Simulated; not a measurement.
# Li4Se2, r2SCAN: a self-consistent calculation at fixed positions

Program: an electronic-structure code (development build), plane waves with its own PAW datasets. The cell is a known structure type with other elements put in, at an estimated volume, with no exact symmetry. It was generated, and needn't be a real material.

## Input

Lengths are in Å, energies in eV and positions fractional. Keys for the starting density, mixing and convergence are left out.

```yaml
crystal:
  lattice:
    - [-5.81272238, 2.95940208, 2.87817632]
    - [2.90863175, 0.01443648, 2.86828095]
    - [2.87684697, 2.85415139, 0.04622225]
  atoms:
    - { symbol: Li, position: [0.131509, 0.332353, 0.437087] }
    - { symbol: Li, position: [0.639291, 0.956548, 0.870403] }
    - { symbol: Li, position: [0.374455, 0.089858, 0.156137] }
    - { symbol: Li, position: [0.85053, 0.572376, 0.698999] }
    - { symbol: Se, position: [0.013726, 0.031837, 0.97578] }
    - { symbol: Se, position: [0.495234, 0.427792, 0.559768] }
kpoints:
  mp_grid: { grid: [3, 5, 5], shift: [0.0, 0.0, 0.0] }
magnetization:
  spin_polarized: false
scf:
  occupations: { method: fermi_dirac }
  lower_state_search: "off"
hamiltonian:
  pseudopotentials: { kind: paw }
  xc: r2scan
basis:
  ecutwfc: 500
```

## Result

- Free energy: -11784.1867 eV per cell, -1964.0311 eV per atom (its zero depends on the PAW datasets)
- Energy extrapolated to zero smearing: -11784.1867 eV per cell
- Valence electrons: 44
- k-points at the start of the run: 38
- Spin: not polarised

Electrons near each atom are the smooth valence density's integral over a sphere (radii in Å: Li 1.40, Se 1.40). The spheres may overlap, only waves up to 11 Å⁻¹ are summed, and the values aren't ionic charges.

| Atom | Electrons |
|---|---|
| Li 1 | 3.17 |
| Li 2 | 3.22 |
| Li 3 | 3.04 |
| Li 4 | 2.97 |
| Se 5 | 15.27 |
| Se 6 | 15.31 |

Long-wave Fourier components of the smooth valence density, as its integral over the cell times exp(-iG·r), in electrons:

| h k l | d, Å | Re | Im |
|---|---|---|---|
| 1 0 0 | 6.725 | -0.23 | -1.40 |
| 1 -1 -1 | 3.489 | -0.90 | -0.04 |
| 0 1 0 | 3.440 | 1.79 | -9.08 |
| 0 0 1 | 3.428 | 0.70 | 7.17 |
| 2 0 0 | 3.363 | 22.3 | -1.39 |
| 0 1 1 | 3.342 | 24.4 | 0.15 |
| 1 -1 0 | 3.319 | 21.3 | -3.71 |
| 1 0 -1 | 3.270 | 23.0 | 2.09 |
| 2 -1 -1 | 2.899 | 14.3 | -2.92 |
| 1 0 1 | 2.876 | 13.7 | -1.14 |
| 1 1 0 | 2.858 | 13.0 | 1.32 |
| 1 1 1 | 2.662 | -0.37 | -1.75 |
| 2 -1 0 | 2.660 | 1.90 | 3.58 |
| 2 0 -1 | 2.616 | 0.00 | -5.82 |

This state isn't known to be the ground state.
